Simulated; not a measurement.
# Te, r2SCAN: a self-consistent calculation at fixed positions

Program: an electronic-structure code (development build), plane waves with its own PAW datasets. The system is an isolated atom, molecule or cluster in a periodic box.

## Input

Lengths are in Å, energies in eV and positions fractional. Keys for the starting density, mixing and convergence are left out.

```yaml
crystal:
  lattice:
    - [11.704836, 0.0, 0.0]
    - [0.0, 11.871788, 0.0]
    - [0.0, 0.0, 9.152312]
  atoms:
    - { symbol: Te, position: [0.637417, 0.519369, 0.971636] }
kpoints:
  mp_grid: { grid: [1, 1, 1], shift: [0.0, 0.0, 0.0] }
magnetization:
  spin_polarized: false
scf:
  occupations: { method: fermi_dirac }
  lower_state_search: "off"
hamiltonian:
  pseudopotentials: { kind: paw }
  xc: r2scan
basis:
  ecutwfc: 500
```

## Result

- Free energy: -6991.7657 eV per cell, -6991.7657 eV per atom (its zero depends on the PAW datasets)
- Energy extrapolated to zero smearing: -6991.5747 eV per cell
- Valence electrons: 16
- k-points at the start of the run: 1
- Spin: not polarised

Electrons near each atom are the smooth valence density's integral over a sphere (radii in Å: Te 1.40). The spheres may overlap, only waves up to 11 Å⁻¹ are summed, and the values aren't ionic charges.

| Atom | Electrons |
|---|---|
| Te 1 | 13.81 |

Long-wave Fourier components of the smooth valence density, as its integral over the cell times exp(-iG·r), in electrons:

| h k l | d, Å | Re | Im |
|---|---|---|---|
| 0 1 0 | 11.872 | -15.2 | 1.86 |
| 1 0 0 | 11.705 | -9.95 | 11.6 |
| 0 0 1 | 9.152 | 14.7 | 2.64 |
| 1 1 0 | 8.335 | 8.12 | -12.2 |
| 1 -1 0 | 8.335 | 10.8 | -9.92 |
| 0 1 1 | 7.248 | -14.3 | -0.81 |
| 0 1 -1 | 7.248 | -13.7 | 4.23 |
| 1 0 1 | 7.210 | -11.1 | 9.04 |
| 1 0 -1 | 7.210 | -7.21 | 12.3 |
| 1 1 1 | 6.162 | 9.50 | -9.92 |
| 1 1 -1 | 6.162 | 5.44 | -12.6 |
| 1 -1 1 | 6.162 | 11.6 | -7.33 |
| 1 -1 -1 | 6.162 | 8.32 | -10.9 |
| 0 2 0 | 5.936 | 13.2 | -3.27 |

This state isn't known to be the ground state.
